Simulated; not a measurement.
# Ag5Cd6Pb2, a composed functional: a self-consistent calculation at fixed positions

Program: an electronic-structure code (development build), plane waves with its own PAW datasets. The cell is a known structure type with other elements put in, at an estimated volume. It was generated, and needn't be a real material.

## Input

Lengths are in Å, energies in eV and positions fractional. Keys for the starting density, mixing and convergence are left out.

```yaml
crystal:
  lattice:
    - [6.846612, 0.0, 0.0]
    - [-3.423306, 5.929341, 0.0]
    - [0.0, 0.0, 7.39839]
  atoms:
    - { symbol: Ag, position: [0.5, 0.0, 0.0] }
    - { symbol: Ag, position: [0.0, 0.5, 0.0] }
    - { symbol: Ag, position: [0.5, 0.5, 0.0] }
    - { symbol: Cd, position: [0.378, 0.0, 0.686] }
    - { symbol: Cd, position: [0.0, 0.378, 0.686] }
    - { symbol: Cd, position: [0.622, 0.622, 0.686] }
    - { symbol: Cd, position: [0.0, 0.622, 0.314] }
    - { symbol: Cd, position: [0.622, 0.0, 0.314] }
    - { symbol: Cd, position: [0.378, 0.378, 0.314] }
    - { symbol: Ag, position: [0.0, 0.0, 0.2408] }
    - { symbol: Ag, position: [0.0, 0.0, 0.7592] }
    - { symbol: Pb, position: [0.6667, 0.3333, 0.5] }
    - { symbol: Pb, position: [0.3333, 0.6667, 0.5] }
kpoints:
  mp_grid: { grid: [3, 3, 3], shift: [0.0, 0.0, 0.5] }
magnetization:
  spin_polarized: false
scf:
  occupations: { method: fermi_dirac }
  lower_state_search: "off"
hamiltonian:
  pseudopotentials: { kind: paw }
  xc: { exchange: r2scan, correlation: pbe }
basis:
  ecutwfc: 500
```

## Result

- Free energy: -111450.0761 eV per cell, -8573.0828 eV per atom (its zero depends on the PAW datasets)
- Energy extrapolated to zero smearing: -111449.9766 eV per cell
- Valence electrons: 243
- k-points at the start of the run: 10
- Spin: not polarised

Electrons near each atom are the smooth valence density's integral over a sphere (radii in Å: Ag 1.40, Cd 1.40, Pb 1.40). The spheres may overlap, only waves up to 11 Å⁻¹ are summed, and the values aren't ionic charges.

| Atom | Electrons |
|---|---|
| Ag 1 | 18.09 |
| Ag 2 | 18.09 |
| Ag 3 | 18.09 |
| Cd 4 | 19.07 |
| Cd 5 | 19.07 |
| Cd 6 | 19.07 |
| Cd 7 | 19.07 |
| Cd 8 | 19.07 |
| Cd 9 | 19.07 |
| Ag 10 | 18.04 |
| Ag 11 | 18.04 |
| Pb 12 | 12.65 |
| Pb 13 | 12.65 |

Long-wave Fourier components of the smooth valence density, as its integral over the cell times exp(-iG·r), in electrons:

| h k l | d, Å | Re | Im |
|---|---|---|---|
| 0 0 1 | 7.398 | -13.3 | 0.00 |
| 0 1 0 | 5.929 | -10.3 | 0.00 |
| 1 0 0 | 5.929 | -10.3 | 0.00 |
| 1 -1 0 | 5.929 | -10.4 | 0.00 |
| 0 1 1 | 4.627 | 2.16 | 0.00 |
| 0 1 -1 | 4.627 | 2.16 | 0.00 |
| 1 0 1 | 4.627 | 2.16 | 0.00 |
| 1 0 -1 | 4.627 | 2.16 | 0.00 |
| 1 -1 1 | 4.627 | 2.17 | 0.00 |
| 1 -1 -1 | 4.627 | 2.17 | 0.00 |
| 0 0 2 | 3.699 | -30.4 | 0.00 |
| 1 1 0 | 3.423 | -10.1 | 0.00 |
| 1 -2 0 | 3.423 | -10.1 | 0.00 |
| 2 -1 0 | 3.423 | -10.1 | 0.00 |

This state isn't known to be the ground state.
